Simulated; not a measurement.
# Ge4Sn2, HSE06: a self-consistent calculation at fixed positions

Program: an electronic-structure code (development build), plane waves with its own PAW datasets. The cell is a known structure type with other elements put in, then strained and with its atoms displaced. It was generated, and needn't be a real material.

## Input

Lengths are in Å, energies in eV and positions fractional. Keys for the starting density, mixing and convergence are left out.

```yaml
crystal:
  lattice:
    - [2.349831, 4.076041, 0.009902]
    - [-2.340723, 4.070782, 0.006367]
    - [0.004392, 0.01167, 5.848468]
  atoms:
    - { symbol: Ge, position: [0.336565, 0.335772, 0.747868] }
    - { symbol: Ge, position: [0.661973, 0.672216, 0.236872] }
    - { symbol: Ge, position: [0.995805, 0.999327, 0.992813] }
    - { symbol: Ge, position: [0.005251, 0.985524, 0.510618] }
    - { symbol: Sn, position: [0.334079, 0.330427, 0.260021] }
    - { symbol: Sn, position: [0.671601, 0.671171, 0.745934] }
kpoints:
  mp_grid: { grid: [3, 3, 2], shift: [0, 0, 0] }
magnetization:
  spin_polarized: false
scf:
  occupations: { method: fermi_dirac }
hamiltonian:
  pseudopotentials: { kind: paw }
  xc: hse06
basis:
  ecutwfc: 420
```

## Result

The hybrid ran on the mesh above. Its free energy and density were then corrected to a 5×5×3 mesh, by adding the change that a PBE run showed between the two meshes.

- Free energy: -29236.7069 eV per cell, -4872.7845 eV per atom (its zero depends on the PAW datasets)
- Valence electrons: 84
- k-points at the start of the run: 10
- Spin: not polarised

Electrons near each atom are the smooth valence density's integral over a sphere (radii in Å: Ge 1.40, Sn 1.40). The spheres may overlap, only waves up to 11 Å⁻¹ are summed, and the values aren't ionic charges.

| Atom | Electrons |
|---|---|
| Ge 1 | 12.94 |
| Ge 2 | 12.94 |
| Ge 3 | 12.70 |
| Ge 4 | 12.73 |
| Sn 5 | 12.35 |
| Sn 6 | 12.34 |

Long-wave Fourier components of the smooth valence density, as its integral over the cell times exp(-iG·r), in electrons:

| h k l | d, Å | Re | Im |
|---|---|---|---|
| 0 0 1 | 5.848 | -0.17 | 1.44 |
| 1 1 0 | 4.073 | 0.63 | 1.45 |
| 1 0 0 | 4.069 | 0.73 | 0.05 |
| 0 1 0 | 4.061 | 1.54 | 1.38 |
| 1 1 1 | 3.349 | -2.81 | -0.29 |
| 1 0 1 | 3.345 | 2.01 | 3.21 |
| 0 1 1 | 3.337 | 2.29 | 1.02 |
| 1 1 -1 | 3.336 | 2.97 | -2.57 |
| 1 0 -1 | 3.335 | -1.96 | 0.26 |
| 0 1 -1 | 3.335 | -2.08 | -0.47 |
| 0 0 2 | 2.924 | -15.8 | -1.63 |
| 1 1 2 | 2.380 | 29.4 | 0.56 |
| 1 0 2 | 2.378 | 33.2 | 0.16 |
| 0 1 2 | 2.374 | 32.7 | 0.77 |

This state isn't known to be the ground state.
